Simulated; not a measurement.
# PdSbMnTb4As4, PBE: a self-consistent calculation at fixed positions

Program: an electronic-structure code (development build), plane waves with its own PAW datasets. The cell is a stack of two films. It was generated, and needn't be a real material.

## Input

Lengths are in Å, energies in eV and positions fractional. Keys for the starting density, mixing and convergence are left out.

```yaml
crystal:
  lattice:
    - [4.390587, 0.017984, -0.046018]
    - [2.210868, 3.777907, -0.033452]
    - [-0.185261, -0.048544, 17.706311]
  atoms:
    - { symbol: Pd, position: [0.649346, 0.296725, 0.160514] }
    - { symbol: Sb, position: [0.018084, 0.616484, 0.063194] }
    - { symbol: Mn, position: [0.346196, 0.985739, 0.103149] }
    - { symbol: Tb, position: [0.02234, 0.989863, 0.379032] }
    - { symbol: Tb, position: [0.4468, 0.340853, 0.563542] }
    - { symbol: Tb, position: [0.732559, 0.673063, 0.746368] }
    - { symbol: Tb, position: [0.029104, 0.985562, 0.921619] }
    - { symbol: As, position: [0.343137, 0.362715, 0.281153] }
    - { symbol: As, position: [0.7327, 0.686474, 0.469078] }
    - { symbol: As, position: [0.109321, 0.938343, 0.649544] }
    - { symbol: As, position: [0.399537, 0.306436, 0.837574] }
kpoints:
  mp_grid: { grid: [5, 5, 1], shift: [0.0, 0.5, 0.0] }
magnetization:
  spin_polarized: true
scf:
  occupations: { method: fermi_dirac }
hamiltonian:
  pseudopotentials: { kind: paw }
  xc: pbe
basis:
  ecutwfc: 420
```

## Result

- Free energy: -76564.6863 eV per cell, -6960.4260 eV per atom (its zero depends on the PAW datasets)
- Energy extrapolated to zero smearing: -76564.3019 eV per cell
- Valence electrons: 184
- k-points at the start of the run: 13
- Spin: collinear
- Total spin moment of the cell: about 27.0 μB

Electrons near each atom are the smooth valence density's integral over a sphere (radii in Å: Pd 1.40, Sb 1.40, Mn 1.40, Tb 1.40, As 1.40). The spheres may overlap, only waves up to 11 Å⁻¹ are summed, and the values aren't ionic charges. The spin moments are the program's own, from other spheres that don't overlap.

| Atom | Electrons | Spin moment, μB |
|---|---|---|
| Pd 1 | 17.22 | 0.06 |
| Sb 2 | 13.28 | -0.06 |
| Mn 3 | 14.32 | 3.42 |
| Tb 4 | 16.66 | 5.83 |
| Tb 5 | 16.71 | 5.82 |
| Tb 6 | 16.68 | 5.79 |
| Tb 7 | 16.72 | 5.72 |
| As 8 | 13.93 | -0.08 |
| As 9 | 14.15 | -0.04 |
| As 10 | 14.19 | -0.03 |
| As 11 | 14.22 | -0.04 |

Long-wave Fourier components of the smooth valence density, as its integral over the cell times exp(-iG·r), in electrons:

| h k l | d, Å | Re | Im |
|---|---|---|---|
| 0 0 1 | 17.703 | 1.74 | -0.63 |
| 0 0 2 | 8.852 | 0.80 | -10.2 |
| 0 0 3 | 5.901 | -13.2 | -14.4 |
| 0 0 4 | 4.426 | -25.7 | -7.86 |
| 1 1 0 | 3.807 | 13.4 | 18.8 |
| 1 0 0 | 3.780 | 0.13 | -7.49 |
| 0 1 0 | 3.769 | 7.88 | -6.64 |
| 1 1 -1 | 3.738 | -8.42 | 6.68 |
| 1 0 -1 | 3.708 | 10.1 | -11.8 |
| 1 1 1 | 3.706 | 3.53 | -5.40 |
| 0 1 -1 | 3.690 | 21.9 | -6.85 |
| 1 0 1 | 3.685 | 1.88 | -5.41 |
| 0 1 1 | 3.682 | -9.34 | -5.21 |
| 0 0 5 | 3.541 | -18.3 | 7.73 |

This state isn't known to be the ground state. An open f shell has many self-consistent states, and a run often ends in a higher one.
